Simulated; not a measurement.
# Br6N2Li12, PBE: a self-consistent calculation at fixed positions

Program: an electronic-structure code (development build), plane waves with its own PAW datasets. The cell is a slab in vacuum. It was generated, and needn't be a real material.

## Input

Lengths are in Å, energies in eV and positions fractional. Keys for the starting density, mixing and convergence are left out.

```yaml
crystal:
  lattice:
    - [6.32157, 0.0, 0.0]
    - [3.182133, 5.134106, 0.0]
    - [0.0, 0.0, 22.781071]
  atoms:
    - { symbol: Br, position: [0.202937, 0.169747, 0.132922] }
    - { symbol: Br, position: [0.541237, 0.455349, 0.356491] }
    - { symbol: Br, position: [0.863958, 0.853417, 0.075913] }
    - { symbol: Br, position: [0.206521, 0.139093, 0.302319] }
    - { symbol: Br, position: [0.536411, 0.499655, 0.188832] }
    - { symbol: Br, position: [0.885382, 0.774587, 0.414282] }
    - { symbol: "N", position: [0.533827, 0.525119, 0.020361] }
    - { symbol: "N", position: [0.881988, 0.812506, 0.245984] }
    - { symbol: Li, position: [0.993107, 0.577916, 0.204399] }
    - { symbol: Li, position: [0.331235, 0.870745, 0.428005] }
    - { symbol: Li, position: [0.997532, 0.947447, 0.203519] }
    - { symbol: Li, position: [0.338303, 0.232597, 0.429036] }
    - { symbol: Li, position: [0.409724, 0.764814, 0.062808] }
    - { symbol: Li, position: [0.756549, 0.043693, 0.287937] }
    - { symbol: Li, position: [0.413447, 0.39368, 0.059806] }
    - { symbol: Li, position: [0.754889, 0.685114, 0.285064] }
    - { symbol: Li, position: [0.62679, 0.955475, 0.204448] }
    - { symbol: Li, position: [0.973506, 0.231018, 0.428784] }
    - { symbol: Li, position: [0.778712, 0.394645, 0.061779] }
    - { symbol: Li, position: [0.114514, 0.687529, 0.285894] }
kpoints:
  mp_grid: { grid: [4, 4, 1], shift: [0.0, 0.5, 0.0] }
magnetization:
  spin_polarized: false
scf:
  occupations: { method: fermi_dirac }
  lower_state_search: "off"
hamiltonian:
  pseudopotentials: { kind: paw }
  xc: pbe
basis:
  ecutwfc: 420
```

## Result

- Free energy: -19931.5819 eV per cell, -996.5791 eV per atom (its zero depends on the PAW datasets)
- Energy extrapolated to zero smearing: -19931.3773 eV per cell
- Valence electrons: 88
- k-points at the start of the run: 8
- Spin: not polarised

Electrons near each atom are the smooth valence density's integral over a sphere (radii in Å: Br 1.40, N 1.02, Li 1.40). The spheres may overlap, only waves up to 11 Å⁻¹ are summed, and the values aren't ionic charges.

| Atom | Electrons |
|---|---|
| Br 1 | 6.12 |
| Br 2 | 6.12 |
| Br 3 | 6.04 |
| Br 4 | 6.06 |
| Br 5 | 6.07 |
| Br 6 | 6.04 |
| N 7 | 4.73 |
| N 8 | 5.38 |
| Li 9 | 4.22 |
| Li 10 | 2.56 |
| Li 11 | 3.66 |
| Li 12 | 2.51 |
| Li 13 | 3.89 |
| Li 14 | 4.30 |
| Li 15 | 3.60 |
| Li 16 | 3.77 |
| Li 17 | 3.66 |
| Li 18 | 2.51 |
| Li 19 | 3.65 |
| Li 20 | 4.16 |

Long-wave Fourier components of the smooth valence density, as its integral over the cell times exp(-iG·r), in electrons:

| h k l | d, Å | Re | Im |
|---|---|---|---|
| 0 0 1 | 22.781 | 6.89 | -60.0 |
| 0 0 2 | 11.390 | -8.79 | -1.92 |
| 0 0 3 | 7.594 | 5.84 | -12.9 |
| 0 0 4 | 5.695 | 1.31 | -2.83 |
| 1 1 0 | 5.393 | 2.06 | 4.53 |
| 1 0 0 | 5.373 | 0.70 | 5.42 |
| 1 1 1 | 5.248 | 11.5 | 0.52 |
| 1 1 -1 | 5.248 | 1.00 | -2.49 |
| 1 0 1 | 5.230 | -2.08 | -1.27 |
| 1 0 -1 | 5.230 | -9.82 | 6.54 |
| 0 1 0 | 5.134 | -1.49 | 7.42 |
| 0 1 1 | 5.008 | 0.03 | -0.42 |
| 0 1 -1 | 5.008 | -10.9 | 3.21 |
| 1 1 2 | 4.874 | 5.07 | -7.07 |

This state isn't known to be the ground state.
